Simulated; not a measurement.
# NbP2S2, ωPBEh: a self-consistent calculation at fixed positions

Program: an electronic-structure code (development build), plane waves with its own PAW datasets. The cell is a crystal's, with a point defect. It was generated, and needn't be a real material.

## Input

Lengths are in Å, energies in eV and positions fractional. Keys for the starting density, mixing and convergence are left out.

```yaml
crystal:
  lattice:
    - [0.044532, 0.051582, 4.710788]
    - [3.375013, -0.029731, 0.032402]
    - [1.613872, 5.7732, -2.274347]
  atoms:
    - { symbol: Nb, position: [0.6026, 0.928221, 0.262924], spin: 1.0 }
    - { symbol: P, position: [0.252302, 0.532677, 0.968797], spin: 0.0 }
    - { symbol: P, position: [0.74704, 0.526634, 0.045105], spin: 0.0 }
    - { symbol: S, position: [0.194568, 0.737959, 0.424211], spin: 0.0 }
    - { symbol: S, position: [0.879963, 0.203631, 0.631851], spin: 0.0 }
kpoints:
  mp_grid: { grid: [4, 6, 3], shift: [0, 0, 0] }
magnetization:
  spin_polarized: true
scf:
  occupations: { method: fermi_dirac, width: 0.037 }
hamiltonian:
  pseudopotentials: { kind: paw }
  xc: wpbeh
basis:
  ecutwfc: 420
```

## Result

- Free energy: -7872.1509 eV per cell, -1574.4302 eV per atom (its zero depends on the PAW datasets)
- Energy extrapolated to zero smearing: -7872.1464 eV per cell
- Valence electrons: 35
- k-points at the start of the run: 38
- Spin: collinear
- Total spin moment of the cell: about 0.6 μB

Electrons near each atom are the smooth valence density's integral over a sphere (radii in Å: Nb 1.40, P 1.39, S 1.32). The spheres may overlap, only waves up to 11 Å⁻¹ are summed, and the values aren't ionic charges. The spin moments are the program's own, from other spheres that don't overlap.

| Atom | Electrons | Spin moment, μB |
|---|---|---|
| Nb 1 | 11.46 | -0.01 |
| P 2 | 4.54 | 0.00 |
| P 3 | 4.76 | -0.01 |
| S 4 | 5.21 | 0.17 |
| S 5 | 5.12 | 0.29 |

Long-wave Fourier components of the smooth valence density, as its integral over the cell times exp(-iG·r), in electrons:

| h k l | d, Å | Re | Im |
|---|---|---|---|
| 0 0 1 | 5.812 | -1.06 | -9.57 |
| 1 0 0 | 4.399 | -3.25 | 4.52 |
| 1 0 -1 | 4.331 | -5.91 | -7.76 |
| 0 1 0 | 3.256 | 3.34 | 4.00 |
| 0 1 1 | 3.225 | 1.89 | -5.84 |
| 1 0 1 | 3.026 | 0.63 | 7.01 |
| 1 0 -2 | 2.960 | 0.90 | -3.76 |
| 0 0 2 | 2.906 | -2.42 | 0.07 |
| 1 1 0 | 2.768 | -1.87 | 0.93 |
| 1 -1 -1 | 2.718 | -0.23 | -4.00 |
| 0 1 -1 | 2.567 | -7.29 | 4.12 |
| 0 1 2 | 2.522 | -10.3 | -0.43 |
| 1 1 -1 | 2.501 | -3.42 | -5.72 |
| 1 1 1 | 2.498 | -0.42 | 5.44 |

This state isn't known to be the ground state.
